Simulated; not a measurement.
# BrY, PBEsol: a self-consistent calculation at fixed positions

Program: an electronic-structure code (development build), plane waves with its own PAW datasets. The system is an isolated atom, molecule or cluster in a periodic box.

## Input

Lengths are in Å, energies in eV and positions fractional. Keys for the starting density, mixing and convergence are left out.

```yaml
crystal:
  lattice:
    - [10.155727, 0.0, 0.0]
    - [0.0, 13.59595, 0.0]
    - [0.0, 0.0, 12.92014]
  atoms:
    - { symbol: Br, position: [0.960898, 0.15087, 0.841677] }
    - { symbol: "Y", position: [0.795798, 0.269797, 0.70089] }
kpoints:
  mp_grid: { grid: [1, 1, 1], shift: [0.0, 0.0, 0.0] }
magnetization:
  spin_polarized: false
scf:
  occupations: { method: fermi_dirac, width: 0.0308 }
  lower_state_search: "off"
hamiltonian:
  pseudopotentials: { kind: paw }
  xc: pbesol
basis:
  ecutwfc: 420
```

## Result

- Free energy: -6529.5938 eV per cell, -3264.7969 eV per atom (its zero depends on the PAW datasets)
- Energy extrapolated to zero smearing: -6529.5938 eV per cell
- Valence electrons: 18
- k-points at the start of the run: 1
- Spin: not polarised

Electrons near each atom are the smooth valence density's integral over a sphere (radii in Å: Br 1.40, Y 1.40). The spheres may overlap, only waves up to 11 Å⁻¹ are summed, and the values aren't ionic charges.

| Atom | Electrons |
|---|---|
| Br 1 | 5.97 |
| Y 2 | 8.51 |

Long-wave Fourier components of the smooth valence density, as its integral over the cell times exp(-iG·r), in electrons:

| h k l | d, Å | Re | Im |
|---|---|---|---|
| 0 1 0 | 13.596 | 2.81 | -15.7 |
| 0 0 1 | 12.920 | 0.72 | 15.4 |
| 1 0 0 | 10.156 | 9.31 | 11.0 |
| 0 1 1 | 9.366 | 16.0 | 2.06 |
| 0 1 -1 | 9.366 | -11.2 | -2.15 |
| 1 1 0 | 8.136 | 13.4 | -7.87 |
| 1 -1 0 | 8.136 | -6.86 | 7.54 |
| 1 0 1 | 7.984 | -7.24 | 5.91 |
| 1 0 -1 | 7.984 | 12.3 | -9.53 |
| 1 1 1 | 6.885 | 6.78 | 10.6 |
| 1 1 -1 | 6.885 | -6.59 | -12.7 |
| 1 -1 1 | 6.885 | -2.33 | -3.86 |
| 1 -1 -1 | 6.885 | 10.0 | 9.06 |
| 0 2 0 | 6.798 | -10.5 | -3.61 |

This state isn't known to be the ground state.
